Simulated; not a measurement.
# Al2Li2Si2, r2SCAN: a self-consistent calculation at fixed positions

Program: an electronic-structure code (development build), plane waves with its own PAW datasets. The cell is a slab in vacuum. It was generated, and needn't be a real material.

## Input

Lengths are in Å, energies in eV and positions fractional. Keys for the starting density, mixing and convergence are left out.

```yaml
crystal:
  lattice:
    - [4.253154, 0.0, 0.0]
    - [2.151528, 3.598158, 0.0]
    - [0.0, 0.0, 17.105205]
  atoms:
    - { symbol: Al, position: [0.086833, 0.088476, 0.046984] }
    - { symbol: Al, position: [0.40804, 0.418617, 0.245145] }
    - { symbol: Li, position: [0.742984, 0.752981, 0.150913] }
    - { symbol: Li, position: [0.055288, 0.109796, 0.347359] }
    - { symbol: Si, position: [0.424154, 0.414031, 0.102011] }
    - { symbol: Si, position: [0.75325, 0.749071, 0.296427] }
kpoints:
  mp_grid: { grid: [5, 5, 1], shift: [0.0, 0.5, 0.0] }
magnetization:
  spin_polarized: false
scf:
  occupations: { method: fermi_dirac }
  lower_state_search: "off"
hamiltonian:
  pseudopotentials: { kind: paw }
  xc: r2scan
basis:
  ecutwfc: 500
```

## Result

- Free energy: -2768.6777 eV per cell, -461.4463 eV per atom (its zero depends on the PAW datasets)
- Energy extrapolated to zero smearing: -2768.6588 eV per cell
- Valence electrons: 20
- k-points at the start of the run: 13
- Spin: not polarised

Electrons near each atom are the smooth valence density's integral over a sphere (radii in Å: Al 1.40, Li 1.40, Si 1.40). The spheres may overlap, only waves up to 11 Å⁻¹ are summed, and the values aren't ionic charges.

| Atom | Electrons |
|---|---|
| Al 1 | 1.85 |
| Al 2 | 2.10 |
| Li 3 | 2.97 |
| Li 4 | 2.66 |
| Si 5 | 3.38 |
| Si 6 | 3.34 |

Long-wave Fourier components of the smooth valence density, as its integral over the cell times exp(-iG·r), in electrons:

| h k l | d, Å | Re | Im |
|---|---|---|---|
| 0 0 1 | 17.105 | 4.83 | -14.5 |
| 0 0 2 | 8.553 | -4.22 | -2.96 |
| 0 0 3 | 5.702 | 2.28 | -1.78 |
| 0 0 4 | 4.276 | -2.68 | -4.49 |
| 1 1 0 | 3.673 | -1.15 | -0.12 |
| 1 0 0 | 3.650 | 0.17 | 1.48 |
| 0 1 0 | 3.598 | -0.04 | 0.81 |
| 1 1 1 | 3.591 | -0.15 | 2.87 |
| 1 1 -1 | 3.591 | -0.16 | -0.03 |
| 1 0 1 | 3.570 | 0.02 | -0.07 |
| 1 0 -1 | 3.570 | -3.39 | 0.11 |
| 0 1 1 | 3.521 | -0.17 | 0.42 |
| 0 1 -1 | 3.521 | -2.51 | 0.24 |
| 0 0 5 | 3.421 | -3.07 | 2.26 |

This state isn't known to be the ground state.
